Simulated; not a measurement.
# Pr2Si2, PBE: a self-consistent calculation at fixed positions

Program: an electronic-structure code (development build), plane waves with its own PAW datasets. The cell is a known structure type with other elements put in, at an estimated volume. It was generated, and needn't be a real material.

## Input

Lengths are in Å, energies in eV and positions fractional. Keys for the starting density, mixing and convergence are left out.

```yaml
crystal:
  lattice:
    - [4.36639907, 0.0, 0.0]
    - [2.18320003, -5.52814747, 0.0]
    - [0.0, 0.0, -4.11731241]
  atoms:
    - { symbol: Pr, position: [0.1421, 0.7158, 0.75], spin: 2, spin_axis: [1.0, 0.0, 0.0] }
    - { symbol: Pr, position: [0.8579, 0.2842, 0.25], spin: 2, spin_axis: [1.0, 0.0, 0.0] }
    - { symbol: Si, position: [0.4237, 0.1526, 0.75] }
    - { symbol: Si, position: [0.5763, 0.8474, 0.25] }
kpoints:
  mp_grid: { grid: [5, 3, 5], shift: [0.5, 0.0, 0.0] }
magnetization:
  noncollinear: true
  spin_orbit: false
  spin_spiral: { q: [0.0, 0.0, 0.0] }
scf:
  occupations: { method: fermi_dirac }
hamiltonian:
  pseudopotentials: { kind: paw }
  xc: pbe
basis:
  ecutwfc: 420
```

## Result

- Free energy: -15143.5099 eV per cell, -3785.8775 eV per atom (its zero depends on the PAW datasets)
- Energy extrapolated to zero smearing: -15143.2973 eV per cell
- Valence electrons: 34
- k-points at the start of the run: 24
- Spin: spinor wavefunctions

Electrons near each atom are the smooth valence density's integral over a sphere (radii in Å: Pr 1.40, Si 1.40). The spheres may overlap, only waves up to 11 Å⁻¹ are summed, and the values aren't ionic charges. The spin moments are the program's own, under a smooth weight round each atom that overlaps its neighbours', so an atom can show some of a neighbour's spin and they needn't add up to the total. Each is in the spiral's frame at its atom.

| Atom | Electrons | Spin moment (x, y, z), μB |
|---|---|---|
| Pr 1 | 10.45 | 2.04, 0.00, 0.00 |
| Pr 2 | 10.45 | 2.04, 0.00, 0.00 |
| Si 3 | 3.27 | 0.02, 0.00, 0.00 |
| Si 4 | 3.27 | 0.02, 0.00, 0.00 |

Long-wave Fourier components of the smooth valence density, as the integral over the cell of the density times exp(-iG·r), in electrons:

| h k l | d, Å | Re | Im |
|---|---|---|---|
| 0 1 0 | 5.528 | -0.92 | 0.00 |
| 1 0 0 | 4.061 | 6.37 | 0.00 |
| 1 1 0 | 4.061 | 6.37 | 0.00 |
| 0 1 1 | 3.302 | -10.0 | 0.00 |
| 0 1 -1 | 3.302 | 10.0 | 0.00 |
| 1 0 1 | 2.891 | 9.15 | 0.00 |
| 1 0 -1 | 2.891 | -9.15 | 0.00 |
| 1 1 1 | 2.891 | -9.15 | 0.00 |
| 1 1 -1 | 2.891 | 9.15 | 0.00 |
| 1 2 0 | 2.816 | -9.26 | 0.00 |
| 1 -1 0 | 2.816 | -9.26 | 0.00 |
| 0 2 0 | 2.764 | -9.76 | 0.00 |
| 1 2 1 | 2.325 | -3.78 | 0.00 |
| 1 2 -1 | 2.325 | 3.78 | 0.00 |

A later search on this cell and these settings reached a state 6.7 meV per atom lower, so the state above isn't the ground state. An open f shell has many self-consistent states, and a run often ends in a higher one.
